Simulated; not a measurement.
# AuF5Cu3O2, r2SCAN +U: a self-consistent calculation at fixed positions

Program: an electronic-structure code (development build), plane waves with its own PAW datasets. The cell is a stack of two films. It was generated, and needn't be a real material.

## Input

Lengths are in Å, energies in eV and positions fractional. Keys for the starting density, mixing and convergence are left out.

```yaml
crystal:
  lattice:
    - [3.391909, -0.01833, -0.04374]
    - [-1.10394, -4.993415, 0.043484]
    - [-0.115972, -0.051532, 8.744348]
  atoms:
    - { symbol: Au, position: [0.264369, 0.065231, 0.399175] }
    - { symbol: F, position: [0.091393, 0.325839, 0.494139] }
    - { symbol: F, position: [0.562046, 0.798178, 0.30553] }
    - { symbol: F, position: [0.926947, 0.588777, 0.057382] }
    - { symbol: F, position: [0.248974, 0.208257, 0.192964] }
    - { symbol: F, position: [0.37035, 0.914719, 0.61375] }
    - { symbol: Cu, position: [0.455807, 0.565406, 0.059857], spin: 1.0 }
    - { symbol: O, position: [0.33825, 0.096168, 0.762537] }
    - { symbol: O, position: [0.473365, 0.596513, 0.806992] }
    - { symbol: Cu, position: [0.89157, 0.373744, 0.799271], spin: 1.0 }
    - { symbol: Cu, position: [0.260401, 0.871157, 0.925871], spin: 1.0 }
kpoints:
  mp_grid: { grid: [5, 4, 2], shift: [0.5, 0.0, 0.5] }
magnetization:
  spin_polarized: true
scf:
  occupations: { method: methfessel_paxton, width: 0.1621 }
hamiltonian:
  pseudopotentials: { kind: paw }
  xc: r2scan
  hubbard: { projectors: atomic, sites: [{ species: Cu, l: d, u_eff: 3.5 }] }
total_charge: -2
basis:
  ecutwfc: 500
```

## Result

- Free energy: -38213.3444 eV per cell, -3473.9404 eV per atom (its zero depends on the PAW datasets)
- Energy extrapolated to zero smearing: -38213.3461 eV per cell
- Valence electrons: 125
- k-points at the start of the run: 20
- Spin: collinear
- Total spin moment of the cell: about 0.9 μB

Electrons near each atom are the smooth valence density's integral over a sphere (radii in Å: Au 1.40, F 0.96, Cu 1.40, O 0.95). The spheres may overlap, only waves up to 11 Å⁻¹ are summed, and the values aren't ionic charges. The spin moments are the program's own, from other spheres that don't overlap.

| Atom | Electrons | Spin moment, μB |
|---|---|---|
| Au 1 | 18.54 | 0.35 |
| F 2 | 6.87 | 0.07 |
| F 3 | 6.74 | 0.04 |
| F 4 | 7.05 | 0.01 |
| F 5 | 6.80 | 0.09 |
| F 6 | 6.73 | -0.06 |
| Cu 7 | 20.46 | 0.03 |
| O 8 | 5.61 | -0.14 |
| O 9 | 5.66 | 0.18 |
| Cu 10 | 18.57 | 0.28 |
| Cu 11 | 19.30 | 0.04 |

Long-wave Fourier components of the smooth valence density, as its integral over the cell times exp(-iG·r), in electrons:

| h k l | d, Å | Re | Im |
|---|---|---|---|
| 0 0 1 | 8.742 | 21.5 | 8.70 |
| 0 1 0 | 4.999 | -0.83 | 1.78 |
| 0 0 2 | 4.371 | 6.01 | 20.1 |
| 0 1 1 | 4.362 | -21.9 | 14.8 |
| 0 1 -1 | 4.317 | -29.3 | 26.8 |
| 1 0 0 | 3.315 | -11.5 | -35.3 |
| 0 1 2 | 3.310 | 2.47 | 35.5 |
| 0 1 -2 | 3.271 | -3.67 | -2.62 |
| 1 0 -1 | 3.124 | -0.91 | -9.67 |
| 1 -1 0 | 3.077 | -8.98 | -7.35 |
| 1 0 1 | 3.076 | -13.0 | 10.6 |
| 1 -1 -1 | 2.929 | -7.54 | 28.7 |
| 0 0 3 | 2.914 | -4.11 | -20.0 |
| 1 -1 1 | 2.877 | 1.08 | -29.7 |

This state isn't known to be the ground state.
